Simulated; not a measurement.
# Fe4Sb4, r2SCANh: a self-consistent calculation at fixed positions

Program: an electronic-structure code (development build), plane waves with its own PAW datasets. The cell is a known structure type with other elements put in, at an estimated volume. It was generated, and needn't be a real material.

## Input

Lengths are in Å, energies in eV and positions fractional. Keys for the starting density, mixing and convergence are left out.

```yaml
crystal:
  lattice:
    - [6.413932, 0.0, 0.0]
    - [0.0, 5.742977, 0.0]
    - [0.0, 0.0, 3.424528]
  atoms:
    - { symbol: Fe, position: [0.2, 0.005, 0.25] }
    - { symbol: Fe, position: [0.8, 0.995, 0.75] }
    - { symbol: Fe, position: [0.7, 0.495, 0.75] }
    - { symbol: Fe, position: [0.3, 0.505, 0.25] }
    - { symbol: Sb, position: [0.57, 0.19, 0.25] }
    - { symbol: Sb, position: [0.43, 0.81, 0.75] }
    - { symbol: Sb, position: [0.07, 0.31, 0.75] }
    - { symbol: Sb, position: [0.93, 0.69, 0.25] }
kpoints:
  mp_grid: { grid: [2, 2, 4], shift: [0, 0, 0] }
magnetization:
  spin_polarized: false
scf:
  occupations: { method: fermi_dirac }
hamiltonian:
  pseudopotentials: { kind: paw }
  xc: r2scanh
basis:
  ecutwfc: 500
```

## Result

The hybrid ran on the mesh above. Its free energy and density were then corrected to a 3×3×5 mesh, by adding the change that an r2SCAN run showed between the two meshes.

- Free energy: -43930.5538 eV per cell, -5491.3192 eV per atom (its zero depends on the PAW datasets)
- Valence electrons: 124
- k-points at the start of the run: 12
- Spin: not polarised

Electrons near each atom are the smooth valence density's integral over a sphere (radii in Å: Fe 1.40, Sb 1.40). The spheres may overlap, only waves up to 11 Å⁻¹ are summed, and the values aren't ionic charges.

| Atom | Electrons |
|---|---|
| Fe 1 | 16.09 |
| Fe 2 | 16.09 |
| Fe 3 | 16.09 |
| Fe 4 | 16.09 |
| Sb 5 | 13.48 |
| Sb 6 | 13.48 |
| Sb 7 | 13.48 |
| Sb 8 | 13.48 |

Long-wave Fourier components of the smooth valence density, as the integral over the cell of the density times exp(-iG·r), in electrons:

| h k l | d, Å | Re | Im |
|---|---|---|---|
| 1 1 0 | 4.279 | 1.69 | 0.00 |
| 1 -1 0 | 4.279 | 1.69 | 0.00 |
| 2 0 0 | 3.207 | -14.9 | 0.00 |
| 1 0 1 | 3.021 | -28.9 | 0.00 |
| 1 0 -1 | 3.021 | 28.9 | 0.00 |
| 0 2 0 | 2.872 | 19.9 | 0.00 |
| 2 1 0 | 2.800 | -24.7 | 0.00 |
| 2 -1 0 | 2.800 | 24.7 | 0.00 |
| 1 1 1 | 2.674 | 26.5 | 0.00 |
| 1 1 -1 | 2.674 | -26.5 | 0.00 |
| 1 -1 1 | 2.674 | -26.5 | 0.00 |
| 1 -1 -1 | 2.674 | 26.5 | 0.00 |
| 1 2 0 | 2.621 | 6.73 | 0.00 |
| 1 -2 0 | 2.621 | -6.73 | 0.00 |

This state isn't known to be the ground state. Spin polarisation was switched off, and a magnetic state may lie much lower.
